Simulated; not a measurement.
# Zn2F4, r2SCAN: a self-consistent calculation at fixed positions

Program: an electronic-structure code (development build), plane waves with its own PAW datasets. The cell is a known structure type with other elements put in, at an estimated volume. It was generated, and needn't be a real material.

## Input

Lengths are in Å, energies in eV and positions fractional. Keys for the starting density, mixing and convergence are left out.

```yaml
crystal:
  lattice:
    - [4.890458, 0.0, 0.0]
    - [0.0, 4.890458, 0.0]
    - [0.0, 0.0, 3.321485]
  atoms:
    - { symbol: Zn, position: [0.0, 0.0, 0.0] }
    - { symbol: Zn, position: [0.5, 0.5, 0.5] }
    - { symbol: F, position: [0.305, 0.305, 0.0] }
    - { symbol: F, position: [0.195, 0.805, 0.5] }
    - { symbol: F, position: [0.695, 0.695, 0.0] }
    - { symbol: F, position: [0.805, 0.195, 0.5] }
kpoints:
  mp_grid: { grid: [4, 4, 5], shift: [0.0, 0.0, 0.0] }
magnetization:
  spin_polarized: false
scf:
  occupations: { method: fermi_dirac }
  lower_state_search: "off"
hamiltonian:
  pseudopotentials: { kind: paw }
  xc: r2scan
basis:
  ecutwfc: 500
```

## Result

- Free energy: -9893.8421 eV per cell, -1648.9737 eV per atom (its zero depends on the PAW datasets)
- Energy extrapolated to zero smearing: -9893.8421 eV per cell
- Valence electrons: 52
- k-points at the start of the run: 18
- Spin: not polarised

Electrons near each atom are the smooth valence density's integral over a sphere (radii in Å: Zn 1.40, F 0.96). The spheres may overlap, only waves up to 11 Å⁻¹ are summed, and the values aren't ionic charges.

| Atom | Electrons |
|---|---|
| Zn 1 | 11.06 |
| Zn 2 | 11.06 |
| F 3 | 6.72 |
| F 4 | 6.72 |
| F 5 | 6.72 |
| F 6 | 6.72 |

Long-wave Fourier components of the smooth valence density, as its integral over the cell times exp(-iG·r), in electrons:

| h k l | d, Å | Re | Im |
|---|---|---|---|
| 1 1 0 | 3.458 | 20.4 | 0.00 |
| 1 -1 0 | 3.458 | 20.4 | 0.00 |
| 0 1 1 | 2.748 | 8.88 | 0.00 |
| 0 1 -1 | 2.748 | 8.88 | 0.00 |
| 1 0 1 | 2.748 | 8.88 | 0.00 |
| 1 0 -1 | 2.748 | 8.88 | 0.00 |
| 0 2 0 | 2.445 | 0.19 | 0.00 |
| 2 0 0 | 2.445 | 0.19 | 0.00 |
| 1 1 1 | 2.396 | -16.8 | 0.00 |
| 1 1 -1 | 2.396 | -16.8 | 0.00 |
| 1 -1 1 | 2.396 | 16.8 | 0.00 |
| 1 -1 -1 | 2.396 | 16.8 | 0.00 |
| 1 2 0 | 2.187 | 10.5 | 0.00 |
| 1 -2 0 | 2.187 | -10.5 | 0.00 |

This state isn't known to be the ground state.
